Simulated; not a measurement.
# In4Re4Ca2, a composed functional: a self-consistent calculation at fixed positions

Program: an electronic-structure code (development build), plane waves with its own PAW datasets. The cell is a known structure type with other elements put in, at an estimated volume. It was generated, and needn't be a real material.

## Input

Lengths are in Å, energies in eV and positions fractional. Keys for the starting density, mixing and convergence are left out.

```yaml
crystal:
  lattice:
    - [3.978989, 0.0, 0.0]
    - [-1.989494, 3.445909, 0.0]
    - [0.0, 0.0, 17.002931]
  atoms:
    - { symbol: In, position: [0.33333, 0.66667, 0.17198] }
    - { symbol: In, position: [0.66667, 0.33333, 0.67198] }
    - { symbol: In, position: [0.33333, 0.66667, 0.32802] }
    - { symbol: In, position: [0.66667, 0.33333, 0.82802] }
    - { symbol: Re, position: [0.33333, 0.66667, 0.60362] }
    - { symbol: Re, position: [0.66667, 0.33333, 0.10362] }
    - { symbol: Re, position: [0.33333, 0.66667, 0.89638] }
    - { symbol: Re, position: [0.66667, 0.33333, 0.39638] }
    - { symbol: Ca, position: [0.0, 0.0, 0.0] }
    - { symbol: Ca, position: [0.0, 0.0, 0.5] }
kpoints:
  mp_grid: { grid: [3, 3, 1], shift: [0, 0, 0] }
magnetization:
  spin_polarized: false
scf:
  occupations: { method: fermi_dirac }
hamiltonian:
  pseudopotentials: { kind: paw }
  xc:
    exchange: pbe
    correlation: pbe
    exx: [{ coeff: 0.208, omega: 1.022 }, { coeff: 0.122 }]
basis:
  ecutwfc: 420
```

## Result

The hybrid ran on the mesh above. Its free energy and density were then corrected to a 5×5×1 mesh, by adding the change that a PBE run showed between the two meshes.

- Free energy: -69489.1761 eV per cell, -6948.9176 eV per atom (its zero depends on the PAW datasets)
- Valence electrons: 132
- k-points at the start of the run: 3
- Spin: not polarised

Electrons near each atom are the smooth valence density's integral over a sphere (radii in Å: In 1.40, Re 1.40, Ca 1.40). The spheres may overlap, only waves up to 11 Å⁻¹ are summed, and the values aren't ionic charges.

| Atom | Electrons |
|---|---|
| In 1 | 11.82 |
| In 2 | 11.82 |
| In 3 | 11.82 |
| In 4 | 11.82 |
| Re 5 | 13.60 |
| Re 6 | 13.60 |
| Re 7 | 13.60 |
| Re 8 | 13.60 |
| Ca 9 | 8.75 |
| Ca 10 | 8.75 |

Long-wave Fourier components of the smooth valence density, as its integral over the cell times exp(-iG·r), in electrons:

| h k l | d, Å | Re | Im |
|---|---|---|---|
| 0 0 2 | 8.502 | 6.21 | 0.00 |
| 0 0 4 | 4.251 | -38.0 | 0.00 |
| 0 1 0 | 3.446 | -23.1 | 0.00 |
| 1 -1 0 | 3.446 | -23.1 | 0.00 |
| 1 0 0 | 3.446 | -23.1 | 0.00 |
| 0 1 1 | 3.377 | 5.93 | 0.00 |
| 0 1 -1 | 3.377 | -5.93 | 0.00 |
| 1 -1 1 | 3.377 | 5.93 | 0.00 |
| 1 -1 -1 | 3.377 | -5.93 | 0.00 |
| 1 0 1 | 3.377 | -5.93 | 0.00 |
| 1 0 -1 | 3.377 | 5.93 | 0.00 |
| 0 1 2 | 3.193 | 16.0 | 0.00 |
| 0 1 -2 | 3.193 | 16.0 | 0.00 |
| 1 -1 2 | 3.193 | 16.0 | 0.00 |

This state isn't known to be the ground state.
